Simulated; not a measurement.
# BeK4Sb2, PBE: a self-consistent calculation at fixed positions

Program: an electronic-structure code (development build), plane waves with its own PAW datasets. The cell is a known structure type with other elements put in, then strained and with its atoms displaced. It was generated, and needn't be a real material.

## Input

Lengths are in Å, energies in eV and positions fractional. Keys for the starting density, mixing and convergence are left out.

```yaml
crystal:
  lattice:
    - [2.951792, 5.060717, 0.018376]
    - [-2.95896, 5.064855, 0.002571]
    - [0.026316, -3.356879, 8.534673]
  atoms:
    - { symbol: Be, position: [0.018664, 0.993906, 8.2e-05] }
    - { symbol: K, position: [0.360017, 0.377563, 0.11811] }
    - { symbol: K, position: [0.692683, 0.651998, 0.884209] }
    - { symbol: Sb, position: [0.146376, 0.076705, 0.264269] }
    - { symbol: Sb, position: [0.833225, 0.93488, 0.739112] }
    - { symbol: K, position: [0.246716, 0.216203, 0.627355] }
    - { symbol: K, position: [0.853682, 0.746071, 0.3489] }
kpoints:
  mp_grid: { grid: [4, 4, 2], shift: [0.0, 0.5, 0.5] }
magnetization:
  spin_polarized: false
scf:
  occupations: { method: fermi_dirac, width: 0.0147 }
  lower_state_search: "off"
hamiltonian:
  pseudopotentials: { kind: paw }
  xc: pbe
basis:
  ecutwfc: 420
```

## Result

- Free energy: -19214.1830 eV per cell, -2744.8833 eV per atom (its zero depends on the PAW datasets)
- Energy extrapolated to zero smearing: -19214.1830 eV per cell
- Valence electrons: 68
- k-points at the start of the run: 16
- Spin: not polarised

Electrons near each atom are the smooth valence density's integral over a sphere (radii in Å: Be 1.31, K 1.40, Sb 1.40). The spheres may overlap, only waves up to 11 Å⁻¹ are summed, and the values aren't ionic charges.

| Atom | Electrons |
|---|---|
| Be 1 | 1.84 |
| K 2 | 7.84 |
| K 3 | 7.89 |
| Sb 4 | 13.26 |
| Sb 5 | 13.27 |
| K 6 | 7.90 |
| K 7 | 7.86 |

Long-wave Fourier components of the smooth valence density, as its integral over the cell times exp(-iG·r), in electrons:

| h k l | d, Å | Re | Im |
|---|---|---|---|
| 0 0 1 | 8.541 | 1.14 | -0.82 |
| 1 0 0 | 5.010 | 12.4 | 0.48 |
| 0 1 0 | 5.007 | 15.9 | 0.21 |
| 1 1 -1 | 4.963 | 17.0 | 2.87 |
| 0 1 -1 | 4.749 | -0.96 | -0.69 |
| 1 0 -1 | 4.728 | 11.1 | 5.63 |
| 1 1 0 | 4.715 | -11.7 | 3.54 |
| 0 0 2 | 4.271 | -22.6 | 0.14 |
| 1 0 1 | 4.004 | -23.8 | -0.63 |
| 0 1 1 | 3.989 | -13.7 | 3.46 |
| 1 1 -2 | 3.964 | -10.4 | 0.10 |
| 0 1 -2 | 3.623 | 0.35 | -0.65 |
| 1 1 1 | 3.609 | -4.87 | -2.85 |
| 1 0 -2 | 3.603 | 5.34 | -7.18 |

This state isn't known to be the ground state.
